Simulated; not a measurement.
# CdRb2Se2B6, a composed functional: a self-consistent calculation at fixed positions

Program: an electronic-structure code (development build), plane waves with its own PAW datasets. The cell is a known structure type with other elements put in, at an estimated volume. It was generated, and needn't be a real material.

## Input

Lengths are in Å, energies in eV and positions fractional. Keys for the starting density, mixing and convergence are left out.

```yaml
crystal:
  lattice:
    - [5.628784, 0.0, 0.0]
    - [-2.814392, 4.874674, 0.0]
    - [-2.814392, 1.624891, 6.417624]
  atoms:
    - { symbol: Cd, position: [0.0, 0.0, 0.0] }
    - { symbol: Rb, position: [0.8038, 0.1962, 0.4113] }
    - { symbol: Rb, position: [0.1962, 0.8038, 0.5887] }
    - { symbol: Se, position: [0.62695, 0.37305, 0.88075] }
    - { symbol: Se, position: [0.37305, 0.62695, 0.11925] }
    - { symbol: B, position: [0.74441, 0.25559, 0.77203] }
    - { symbol: B, position: [0.74441, 0.71679, 0.77203] }
    - { symbol: B, position: [0.28321, 0.25559, 0.77203] }
    - { symbol: B, position: [0.25559, 0.74441, 0.22797] }
    - { symbol: B, position: [0.71679, 0.74441, 0.22797] }
    - { symbol: B, position: [0.25559, 0.28321, 0.22797] }
kpoints:
  mp_grid: { grid: [4, 4, 3], shift: [0.5, 0.5, 0.0] }
magnetization:
  spin_polarized: false
scf:
  occupations: { method: gaussian, width: 0.0165 }
  lower_state_search: "off"
hamiltonian:
  pseudopotentials: { kind: paw }
  xc: { exchange: r2scan, correlation: pbe }
basis:
  ecutwfc: 500
```

## Result

- Free energy: -26689.8869 eV per cell, -2426.3534 eV per atom (its zero depends on the PAW datasets)
- Energy extrapolated to zero smearing: -26689.8862 eV per cell
- Valence electrons: 88
- k-points at the start of the run: 16
- Spin: not polarised

Electrons near each atom are the smooth valence density's integral over a sphere (radii in Å: Cd 1.40, Rb 1.40, Se 1.40, B 1.15). The spheres may overlap, only waves up to 11 Å⁻¹ are summed, and the values aren't ionic charges.

| Atom | Electrons |
|---|---|
| Cd 1 | 19.17 |
| Rb 2 | 7.61 |
| Rb 3 | 7.61 |
| Se 4 | 16.58 |
| Se 5 | 16.58 |
| B 6 | 3.18 |
| B 7 | 3.18 |
| B 8 | 3.18 |
| B 9 | 3.18 |
| B 10 | 3.18 |
| B 11 | 3.18 |

Long-wave Fourier components of the smooth valence density, as its integral over the cell times exp(-iG·r), in electrons:

| h k l | d, Å | Re | Im |
|---|---|---|---|
| 0 0 1 | 6.418 | 28.5 | 0.00 |
| 0 1 0 | 4.726 | 1.32 | 0.00 |
| 1 0 0 | 4.726 | 1.32 | 0.00 |
| 1 -1 -1 | 4.726 | 1.29 | 0.00 |
| 0 1 1 | 4.349 | 10.4 | 0.00 |
| 1 0 -1 | 4.349 | 10.4 | 0.00 |
| 1 -1 0 | 4.349 | 10.4 | 0.00 |
| 0 1 -1 | 3.425 | -10.2 | 0.00 |
| 1 0 1 | 3.425 | -10.2 | 0.00 |
| 1 -1 -2 | 3.425 | -10.2 | 0.00 |
| 0 0 2 | 3.209 | 10.7 | 0.00 |
| 1 0 -2 | 3.022 | 37.6 | 0.00 |
| 0 1 2 | 3.022 | 37.6 | 0.00 |
| 1 -1 1 | 3.022 | 37.6 | 0.00 |

This state isn't known to be the ground state.
